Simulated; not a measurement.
# Yb2, PBE: a self-consistent calculation at fixed positions

Program: an electronic-structure code (development build), plane waves with its own PAW datasets. The cell is a known structure type with other elements put in, at an estimated volume. It was generated, and needn't be a real material.

## Input

Lengths are in Å, energies in eV and positions fractional. Keys for the starting density, mixing and convergence are left out.

```yaml
crystal:
  lattice:
    - [3.176275, 0.0, 0.0]
    - [-1.588138, 2.750737, 0.0]
    - [0.0, 0.0, 5.907634]
  atoms:
    - { symbol: Yb, position: [0.33333, 0.66667, 0.25] }
    - { symbol: Yb, position: [0.66666, 0.33333, 0.75] }
kpoints:
  mp_grid: { grid: [6, 6, 3], shift: [0.0, 0.0, 0.5] }
magnetization:
  spin_polarized: false
scf:
  occupations: { method: fermi_dirac }
  lower_state_search: "off"
hamiltonian:
  pseudopotentials: { kind: paw }
  xc: pbe
basis:
  ecutwfc: 420
```

## Result

- Free energy: -27589.4644 eV per cell, -13794.7322 eV per atom (its zero depends on the PAW datasets)
- Energy extrapolated to zero smearing: -27589.3984 eV per cell
- Valence electrons: 48
- k-points at the start of the run: 14
- Spin: not polarised

Electrons near each atom are the smooth valence density's integral over a sphere (radii in Å: Yb 1.40). The spheres may overlap, only waves up to 11 Å⁻¹ are summed, and the values aren't ionic charges.

| Atom | Electrons |
|---|---|
| Yb 1 | 22.22 |
| Yb 2 | 22.22 |

Long-wave Fourier components of the smooth valence density, as its integral over the cell times exp(-iG·r), in electrons:

| h k l | d, Å | Re | Im |
|---|---|---|---|
| 0 0 2 | 2.954 | -32.5 | 0.00 |
| 1 -1 0 | 2.751 | -15.5 | 0.00 |
| 1 0 0 | 2.751 | -15.5 | 0.00 |
| 0 1 0 | 2.751 | -15.5 | 0.00 |
| 1 0 1 | 2.494 | -25.1 | 0.00 |
| 1 0 -1 | 2.494 | 25.1 | 0.00 |
| 1 -1 1 | 2.494 | 25.1 | 0.00 |
| 1 -1 -1 | 2.494 | -25.1 | 0.00 |
| 0 1 1 | 2.494 | 25.1 | 0.00 |
| 0 1 -1 | 2.494 | -25.1 | 0.00 |
| 1 -1 2 | 2.013 | 12.0 | 0.00 |
| 1 -1 -2 | 2.013 | 12.0 | 0.00 |
| 1 0 2 | 2.013 | 12.0 | 0.00 |
| 1 0 -2 | 2.013 | 12.0 | 0.00 |

This state isn't known to be the ground state.
